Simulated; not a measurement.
# Ni2CaS2, LDA with spin-orbit coupling: a self-consistent calculation at fixed positions

Program: an electronic-structure code (development build), plane waves with its own PAW datasets. The cell is a known structure type with other elements put in, at an estimated volume. It was generated, and needn't be a real material.

## Input

Lengths are in Å, energies in eV and positions fractional. Keys for the starting density, mixing and convergence are left out.

```yaml
crystal:
  lattice:
    - [1.939378, 3.359102, 0.0]
    - [-1.939378, 3.359102, 0.0]
    - [0.0, 0.0, 6.421607]
  atoms:
    - { symbol: Ni, position: [0.3333, 0.3334, 0.37649], spin: 2, spin_axis: [0.0, 0.0, 1.0] }
    - { symbol: Ni, position: [0.6667, 0.6666, 0.62351], spin: 2, spin_axis: [0.0, 0.0, 1.0] }
    - { symbol: Ca, position: [0.0, 0.0, 0.0] }
    - { symbol: S, position: [0.3333, 0.3334, 0.7463] }
    - { symbol: S, position: [0.6667, 0.6666, 0.2537] }
kpoints:
  mp_grid: { grid: [5, 5, 3], shift: [0.0, 0.0, 0.0] }
magnetization:
  noncollinear: true
  spin_orbit: true
scf:
  occupations: { method: fermi_dirac }
hamiltonian:
  pseudopotentials: { kind: paw_fr }
  xc: lda
basis:
  ecutwfc: 420
```

## Result

- Free energy: -15063.6151 eV per cell, -3012.7230 eV per atom (its zero depends on the PAW datasets)
- Energy extrapolated to zero smearing: -15063.5337 eV per cell
- Valence electrons: 58
- k-points at the start of the run: 24
- Spin: spinor wavefunctions
- Total spin moment of the cell: about (0.0, 0.0, 1.1) μB

Electrons near each atom are the smooth valence density's integral over a sphere (radii in Å: Ni 1.38, Ca 1.40, S 1.32). The spheres may overlap, only waves up to 11 Å⁻¹ are summed, and the values aren't ionic charges. The spin moments are the program's own, under a smooth weight round each atom that overlaps its neighbours', so an atom can show some of a neighbour's spin and they needn't add up to the total.

| Atom | Electrons | Spin moment (x, y, z), μB |
|---|---|---|
| Ni 1 | 17.65 | 0.00, 0.00, 0.45 |
| Ni 2 | 17.65 | 0.00, 0.00, 0.45 |
| Ca 3 | 8.58 | 0.00, 0.00, 0.01 |
| S 4 | 5.46 | 0.00, 0.00, 0.07 |
| S 5 | 5.46 | 0.00, 0.00, 0.07 |

Long-wave Fourier components of the smooth valence density, as its integral over the cell times exp(-iG·r), in electrons:

| h k l | d, Å | Re | Im |
|---|---|---|---|
| 0 0 1 | 6.422 | -15.7 | 0.00 |
| 1 1 0 | 3.359 | -11.2 | 0.00 |
| 1 0 0 | 3.359 | -11.2 | 0.00 |
| 0 1 0 | 3.359 | -11.2 | 0.00 |
| 0 0 2 | 3.211 | 0.65 | 0.00 |
| 1 1 1 | 2.977 | 27.3 | 0.00 |
| 1 1 -1 | 2.977 | 3.24 | 0.00 |
| 1 0 1 | 2.977 | 3.24 | 0.00 |
| 1 0 -1 | 2.977 | 27.3 | 0.00 |
| 0 1 1 | 2.977 | 3.25 | 0.00 |
| 0 1 -1 | 2.977 | 27.3 | 0.00 |
| 1 0 2 | 2.321 | 25.9 | 0.00 |
| 1 0 -2 | 2.321 | -14.7 | 0.00 |
| 1 1 2 | 2.321 | -14.7 | 0.00 |

This state isn't known to be the ground state.
